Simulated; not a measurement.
# Th2Sb4, a composed functional: a self-consistent calculation at fixed positions

Program: an electronic-structure code (development build), plane waves with its own PAW datasets. The cell is a known structure type with other elements put in, then strained and with its atoms displaced. It was generated, and needn't be a real material.

## Input

Lengths are in Å, energies in eV and positions fractional. Keys for the starting density, mixing and convergence are left out.

```yaml
crystal:
  lattice:
    - [-0.11009, 4.778402, 0.050521]
    - [4.584351, -0.11009, 0.000377]
    - [2.236475, 2.246326, -7.467213]
  atoms:
    - { symbol: Th, position: [0.912538, 0.002396, 0.022639] }
    - { symbol: Th, position: [0.812656, 0.279883, 0.494206] }
    - { symbol: Sb, position: [0.340169, 0.459315, 0.207852] }
    - { symbol: Sb, position: [0.21421, 0.662637, 0.647146] }
    - { symbol: Sb, position: [0.360024, 0.847945, 0.344352] }
    - { symbol: Sb, position: [0.645924, 0.612598, 0.828087] }
kpoints:
  mp_grid: { grid: [4, 4, 3], shift: [0.5, 0.0, 0.0] }
magnetization:
  spin_polarized: false
scf:
  occupations: { method: gaussian, width: 0.1691 }
  lower_state_search: "off"
hamiltonian:
  pseudopotentials: { kind: paw }
  xc:
    exchange: { pbe: { weight: 1.0, kappa: 0.481, mu: 0.227 } }
    correlation: pbesol
basis:
  ecutwfc: 420
```

## Result

- Free energy: -52438.8262 eV per cell, -8739.8044 eV per atom (its zero depends on the PAW datasets)
- Energy extrapolated to zero smearing: -52438.7972 eV per cell
- Valence electrons: 84
- k-points at the start of the run: 24
- Spin: not polarised

Electrons near each atom are the smooth valence density's integral over a sphere (radii in Å: Th 1.40, Sb 1.40). The spheres may overlap, only waves up to 11 Å⁻¹ are summed, and the values aren't ionic charges.

| Atom | Electrons |
|---|---|
| Th 1 | 8.54 |
| Th 2 | 8.62 |
| Sb 3 | 13.63 |
| Sb 4 | 13.62 |
| Sb 5 | 13.87 |
| Sb 6 | 13.35 |

Long-wave Fourier components of the smooth valence density, as its integral over the cell times exp(-iG·r), in electrons:

| h k l | d, Å | Re | Im |
|---|---|---|---|
| 0 0 1 | 7.491 | -5.88 | -3.31 |
| 1 0 0 | 4.578 | -9.38 | -10.6 |
| 1 0 1 | 4.519 | -14.5 | 17.8 |
| 0 1 0 | 4.382 | -13.7 | 16.9 |
| 0 1 1 | 4.379 | -8.77 | -9.85 |
| 0 0 2 | 3.746 | -10.9 | 1.92 |
| 1 0 -1 | 3.490 | 13.3 | 3.65 |
| 1 0 2 | 3.413 | 2.85 | 3.96 |
| 1 -1 0 | 3.386 | -2.96 | 12.1 |
| 0 1 -1 | 3.377 | 7.69 | 4.29 |
| 0 1 2 | 3.374 | 9.59 | -4.04 |
| 1 1 1 | 3.230 | -0.47 | 3.23 |
| 1 -1 -1 | 3.103 | 17.2 | -1.84 |
| 1 -1 1 | 3.068 | 29.5 | 1.55 |

This state isn't known to be the ground state.
